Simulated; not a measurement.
# Pd2LaV3, PBE: a self-consistent calculation at fixed positions

Program: an electronic-structure code (development build), plane waves with its own PAW datasets. The cell is a known structure type with other elements put in, then strained and with its atoms displaced. It was generated, and needn't be a real material.

## Input

Lengths are in Å, energies in eV and positions fractional. Keys for the starting density, mixing and convergence are left out.

```yaml
crystal:
  lattice:
    - [5.519588, -0.064409, 0.00041]
    - [-2.815574, 4.717408, -0.000149]
    - [0.000315, 5.0e-05, 4.265059]
  atoms:
    - { symbol: Pd, position: [0.356057, 0.723256, 0.94748] }
    - { symbol: Pd, position: [0.643564, 0.300415, 0.002579] }
    - { symbol: La, position: [0.995376, 0.020092, 0.012266] }
    - { symbol: V, position: [0.518386, 0.032376, 0.499557] }
    - { symbol: V, position: [0.452398, 0.425474, 0.513488] }
    - { symbol: V, position: [0.021305, 0.539445, 0.527793] }
kpoints:
  mp_grid: { grid: [4, 4, 4], shift: [0.0, 0.0, 0.0] }
magnetization:
  spin_polarized: false
scf:
  occupations: { method: fermi_dirac }
  lower_state_search: "off"
hamiltonian:
  pseudopotentials: { kind: paw }
  xc: pbe
basis:
  ecutwfc: 420
```

## Result

- Free energy: -28932.1430 eV per cell, -4822.0238 eV per atom (its zero depends on the PAW datasets)
- Energy extrapolated to zero smearing: -28931.9658 eV per cell
- Valence electrons: 86
- k-points at the start of the run: 36
- Spin: not polarised

Electrons near each atom are the smooth valence density's integral over a sphere (radii in Å: Pd 1.40, La 1.40, V 1.40). The spheres may overlap, only waves up to 11 Å⁻¹ are summed, and the values aren't ionic charges.

| Atom | Electrons |
|---|---|
| Pd 1 | 17.55 |
| Pd 2 | 17.59 |
| La 3 | 8.27 |
| V 4 | 12.53 |
| V 5 | 12.20 |
| V 6 | 12.17 |

Long-wave Fourier components of the smooth valence density, as its integral over the cell times exp(-iG·r), in electrons:

| h k l | d, Å | Re | Im |
|---|---|---|---|
| 1 -1 0 | 4.805 | -22.1 | -4.30 |
| 1 0 0 | 4.707 | -21.7 | -3.18 |
| 0 1 0 | 4.684 | -9.55 | -4.76 |
| 0 0 1 | 4.265 | 3.83 | 6.57 |
| 1 -1 1 | 3.190 | -4.23 | -1.33 |
| 1 -1 -1 | 3.189 | 1.30 | 5.94 |
| 1 0 1 | 3.161 | 1.85 | 1.47 |
| 1 0 -1 | 3.160 | -5.49 | 5.18 |
| 0 1 1 | 3.154 | 1.89 | -0.20 |
| 0 1 -1 | 3.154 | 10.2 | 5.91 |
| 2 -1 0 | 2.759 | 17.3 | 1.35 |
| 1 -2 0 | 2.746 | 16.4 | 8.90 |
| 1 1 0 | 2.691 | 13.6 | 8.75 |
| 2 -2 0 | 2.402 | 17.7 | 0.52 |

This state isn't known to be the ground state.
